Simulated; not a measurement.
# GaHGeCa, LDA: a self-consistent calculation at fixed positions

Program: an electronic-structure code (development build), plane waves with its own PAW datasets. The cell is disordered. It was generated, and needn't be a real material.

## Input

Lengths are in Å, energies in eV and positions fractional. Keys for the starting density, mixing and convergence are left out.

```yaml
crystal:
  lattice:
    - [4.03099, 0.618376, -0.011055]
    - [-0.329514, 3.938307, 0.507824]
    - [0.664195, 0.089052, 4.462585]
  atoms:
    - { symbol: Ga, position: [0.983426, 0.630292, 0.804742] }
    - { symbol: H, position: [0.300198, 0.337814, 0.548807] }
    - { symbol: Ge, position: [0.847883, 0.198665, 0.469766] }
    - { symbol: Ca, position: [0.419215, 0.062459, 0.038596] }
kpoints:
  mp_grid: { grid: [5, 5, 4], shift: [0.5, 0.0, 0.0] }
magnetization:
  spin_polarized: false
scf:
  occupations: { method: fermi_dirac }
  lower_state_search: "off"
hamiltonian:
  pseudopotentials: { kind: paw }
  xc: lda
basis:
  ecutwfc: 420
```

## Result

- Free energy: -9711.1742 eV per cell, -2427.7936 eV per atom (its zero depends on the PAW datasets)
- Energy extrapolated to zero smearing: -9711.1497 eV per cell
- Valence electrons: 38
- k-points at the start of the run: 51
- Spin: not polarised

Electrons near each atom are the smooth valence density's integral over a sphere (radii in Å: Ga 1.40, H 0.66, Ge 1.40, Ca 1.40). The spheres may overlap, only waves up to 11 Å⁻¹ are summed, and the values aren't ionic charges.

| Atom | Electrons |
|---|---|
| Ga 1 | 12.07 |
| H 2 | 0.56 |
| Ge 3 | 12.94 |
| Ca 4 | 8.55 |

Long-wave Fourier components of the smooth valence density, as its integral over the cell times exp(-iG·r), in electrons:

| h k l | d, Å | Re | Im |
|---|---|---|---|
| 0 0 1 | 4.429 | -1.36 | 6.51 |
| 1 0 0 | 4.030 | 10.6 | 6.13 |
| 0 1 0 | 3.944 | 2.36 | -6.22 |
| 1 0 1 | 3.210 | -7.18 | -1.14 |
| 0 1 1 | 3.148 | -8.29 | 1.92 |
| 1 1 0 | 2.891 | -3.38 | 3.00 |
| 1 0 -1 | 2.795 | -6.68 | -17.2 |
| 0 1 -1 | 2.778 | 8.11 | 16.7 |
| 1 -1 0 | 2.752 | -13.3 | -3.41 |
| 1 1 1 | 2.665 | -21.1 | -3.03 |
| 1 -1 1 | 2.345 | 6.19 | -14.8 |
| 1 -1 -1 | 2.330 | -6.17 | -9.28 |
| 1 1 -1 | 2.233 | -7.79 | 8.99 |
| 0 0 2 | 2.215 | 5.48 | 5.48 |

This state isn't known to be the ground state.
